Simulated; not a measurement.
# ErO4Bi2Cl, r2SCAN: a self-consistent calculation at fixed positions

Program: an electronic-structure code (development build), plane waves with its own PAW datasets. The cell is strained, with displaced atoms. It was generated, and needn't be a real material.

## Input

Lengths are in Å, energies in eV and positions fractional. Keys for the starting density, mixing and convergence are left out.

```yaml
crystal:
  lattice:
    - [3.870921, 0.056778, -0.019519]
    - [0.056778, 3.955654, 0.007794]
    - [-0.045107, 0.018012, 8.871248]
  atoms:
    - { symbol: Er, position: [0.994481, 0.002771, 0.036388] }
    - { symbol: O, position: [0.486637, 0.013818, 0.835149] }
    - { symbol: O, position: [0.087418, 0.445852, 0.854726] }
    - { symbol: O, position: [0.459453, 0.984838, 0.158546] }
    - { symbol: O, position: [0.983148, 0.503088, 0.152982] }
    - { symbol: Bi, position: [0.514001, 0.519393, 0.720291] }
    - { symbol: Bi, position: [0.522636, 0.469603, 0.275969] }
    - { symbol: Cl, position: [0.966427, 0.997691, 0.498527] }
kpoints:
  mp_grid: { grid: [5, 5, 2], shift: [0.0, 0.5, 0.5] }
magnetization:
  spin_polarized: false
scf:
  occupations: { method: fermi_dirac }
  lower_state_search: standard
hamiltonian:
  pseudopotentials: { kind: paw }
  xc: r2scan
basis:
  ecutwfc: 500
```

## Result

- Free energy: -40281.1900 eV per cell, -5035.1487 eV per atom (its zero depends on the PAW datasets)
- Energy extrapolated to zero smearing: -40280.9976 eV per cell
- Valence electrons: 83
- k-points at the start of the run: 25
- Spin: not polarised

Electrons near each atom are the smooth valence density's integral over a sphere (radii in Å: Er 1.40, O 0.95, Bi 1.40, Cl 1.28). The spheres may overlap, only waves up to 11 Å⁻¹ are summed, and the values aren't ionic charges.

| Atom | Electrons |
|---|---|
| Er 1 | 20.08 |
| O 2 | 5.65 |
| O 3 | 5.66 |
| O 4 | 5.79 |
| O 5 | 5.79 |
| Bi 6 | 12.75 |
| Bi 7 | 12.73 |
| Cl 8 | 6.20 |

Long-wave Fourier components of the smooth valence density, as its integral over the cell times exp(-iG·r), in electrons:

| h k l | d, Å | Re | Im |
|---|---|---|---|
| 0 0 1 | 8.871 | 21.9 | -4.72 |
| 0 0 2 | 4.435 | -6.97 | -8.11 |
| 0 1 0 | 3.954 | 2.39 | -2.46 |
| 1 0 0 | 3.870 | 1.32 | -0.06 |
| 0 1 1 | 3.618 | 13.4 | -4.47 |
| 0 1 -1 | 3.606 | 14.8 | 2.11 |
| 1 0 -1 | 3.560 | 12.5 | 1.68 |
| 1 0 1 | 3.534 | 17.2 | -7.53 |
| 0 1 2 | 2.958 | 32.2 | -5.24 |
| 0 0 3 | 2.957 | -1.93 | -8.84 |
| 0 1 -2 | 2.946 | 26.2 | 6.60 |
| 1 0 -2 | 2.931 | 29.6 | 6.87 |
| 1 0 2 | 2.901 | 33.6 | -5.68 |
| 1 1 0 | 2.807 | 14.3 | -1.20 |

This state isn't known to be the ground state.
